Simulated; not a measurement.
# NdO2Rb, LDA +U with spin-orbit coupling: a self-consistent calculation at fixed positions

Program: an electronic-structure code (development build), plane waves with its own PAW datasets. The cell is a known structure type with other elements put in, at an estimated volume. It was generated, and needn't be a real material.

## Input

Lengths are in Å, energies in eV and positions fractional. Keys for the starting density, mixing and convergence are left out.

```yaml
crystal:
  lattice:
    - [3.530914, 0.0, 0.0]
    - [-1.765457, 3.057864, 0.0]
    - [0.0, -2.038572, 6.599208]
  atoms:
    - { symbol: Nd, position: [0.5, 0.0, 0.5] }
    - { symbol: O, position: [0.223, 0.446, 0.669] }
    - { symbol: O, position: [0.777, 0.554, 0.331] }
    - { symbol: Rb, position: [0.0, 0.0, 0.0] }
kpoints:
  mp_grid: { grid: [6, 6, 3], shift: [0.0, 0.5, 0.5] }
magnetization:
  noncollinear: true
  spin_orbit: true
scf:
  occupations: { method: fermi_dirac, width: 0.0108 }
hamiltonian:
  pseudopotentials: { kind: paw_fr }
  xc: lda
  hubbard:
    projectors: all-electron-ortho-atomic
    sites: [{ species: Nd, l: f, u_eff: 4.47 }]
basis:
  ecutwfc: 420
```

## Result

- Free energy: -11434.8922 eV per cell, -2858.7231 eV per atom (its zero depends on the PAW datasets)
- Energy extrapolated to zero smearing: -11434.8919 eV per cell
- Valence electrons: 35
- k-points at the start of the run: 54 (the crystal's symmetry wasn't imposed)
- Spin: spinor wavefunctions, with every site's spin moment under 0.01 μB

Electrons near each atom are the smooth valence density's integral over a sphere (radii in Å: Nd 1.40, O 0.95, Rb 1.40). The spheres may overlap, only waves up to 11 Å⁻¹ are summed, and the values aren't ionic charges.

| Atom | Electrons |
|---|---|
| Nd 1 | 11.74 |
| O 2 | 5.65 |
| O 3 | 5.65 |
| Rb 4 | 7.49 |

Eigenvalues of the Hubbard occupation matrices (spin and orbital together):

- Nd 1 4f: 0.01 0.01 0.01 0.01 0.02 0.02 0.03 0.03 0.04 0.04 0.54 0.54 0.99 0.99

Long-wave Fourier components of the smooth valence density, as its integral over the cell times exp(-iG·r), in electrons:

| h k l | d, Å | Re | Im |
|---|---|---|---|
| 0 0 1 | 6.599 | -9.93 | 0.00 |
| 0 0 2 | 3.300 | 6.84 | 0.00 |
| 0 1 -1 | 3.022 | -0.85 | 0.00 |
| 1 0 0 | 3.022 | -0.85 | 0.00 |
| 1 -1 0 | 3.022 | -0.86 | 0.00 |
| 0 1 0 | 2.922 | 1.93 | 0.00 |
| 1 0 -1 | 2.922 | 1.93 | 0.00 |
| 1 -1 1 | 2.922 | 1.93 | 0.00 |
| 0 1 -2 | 2.601 | 15.2 | 0.00 |
| 1 0 1 | 2.601 | 15.2 | 0.00 |
| 1 -1 -1 | 2.601 | 15.2 | 0.00 |
| 0 1 1 | 2.420 | 3.81 | 0.00 |
| 1 0 -2 | 2.420 | 3.81 | 0.00 |
| 1 -1 2 | 2.420 | 3.82 | 0.00 |

A later search on this cell and these settings reached a state 546 meV per atom lower, so the state above isn't the ground state. An open f shell has many self-consistent states, and a run often ends in a higher one.
